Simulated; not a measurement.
# O2, PBE: a self-consistent calculation at fixed positions

Program: an electronic-structure code (development build), plane waves with its own PAW datasets. The system is an isolated atom, molecule or cluster in a periodic box.

## Input

Lengths are in Å, energies in eV and positions fractional. Keys for the starting density, mixing and convergence are left out.

```yaml
crystal:
  lattice:
    - [10.879098, 0.0, 0.0]
    - [0.0, 11.117245, 0.0]
    - [0.0, 0.0, 9.475289]
  atoms:
    - { symbol: O, position: [0.009474, 0.964395, 0.244033] }
    - { symbol: O, position: [0.866783, 0.95515, 0.328368] }
kpoints:
  mp_grid: { grid: [1, 1, 1], shift: [0.0, 0.0, 0.0] }
magnetization:
  spin_polarized: false
scf:
  occupations: { method: fermi_dirac }
  lower_state_search: "off"
hamiltonian:
  pseudopotentials: { kind: paw }
  xc: pbe
basis:
  ecutwfc: 420
```

## Result

- Free energy: -1125.5588 eV per cell, -562.7794 eV per atom (its zero depends on the PAW datasets)
- Energy extrapolated to zero smearing: -1125.4201 eV per cell
- Valence electrons: 12
- k-points at the start of the run: 1
- Spin: not polarised

Electrons near each atom are the smooth valence density's integral over a sphere (radii in Å: O 0.95). The spheres may overlap, only waves up to 11 Å⁻¹ are summed, and the values aren't ionic charges.

| Atom | Electrons |
|---|---|
| O 1 | 5.08 |
| O 2 | 5.08 |

Long-wave Fourier components of the smooth valence density, as its integral over the cell times exp(-iG·r), in electrons:

| h k l | d, Å | Re | Im |
|---|---|---|---|
| 0 1 0 | 11.117 | 11.3 | 2.91 |
| 1 0 0 | 10.879 | 9.73 | 3.99 |
| 0 0 1 | 9.475 | -2.51 | -10.8 |
| 1 1 0 | 7.776 | 8.07 | 6.03 |
| 1 -1 0 | 7.776 | 10.3 | 1.40 |
| 0 1 1 | 7.211 | 0.28 | -10.9 |
| 0 1 -1 | 7.211 | -4.95 | 9.51 |
| 1 0 1 | 7.145 | 1.77 | -10.9 |
| 1 0 -1 | 7.145 | -4.92 | 6.95 |
| 1 1 1 | 6.011 | 4.28 | -9.73 |
| 1 1 -1 | 6.011 | -6.16 | 5.21 |
| 1 -1 1 | 6.011 | -0.98 | -10.7 |
| 1 -1 -1 | 6.011 | -3.01 | 7.92 |
| 0 2 0 | 5.559 | 9.34 | 5.17 |

This state isn't known to be the ground state.
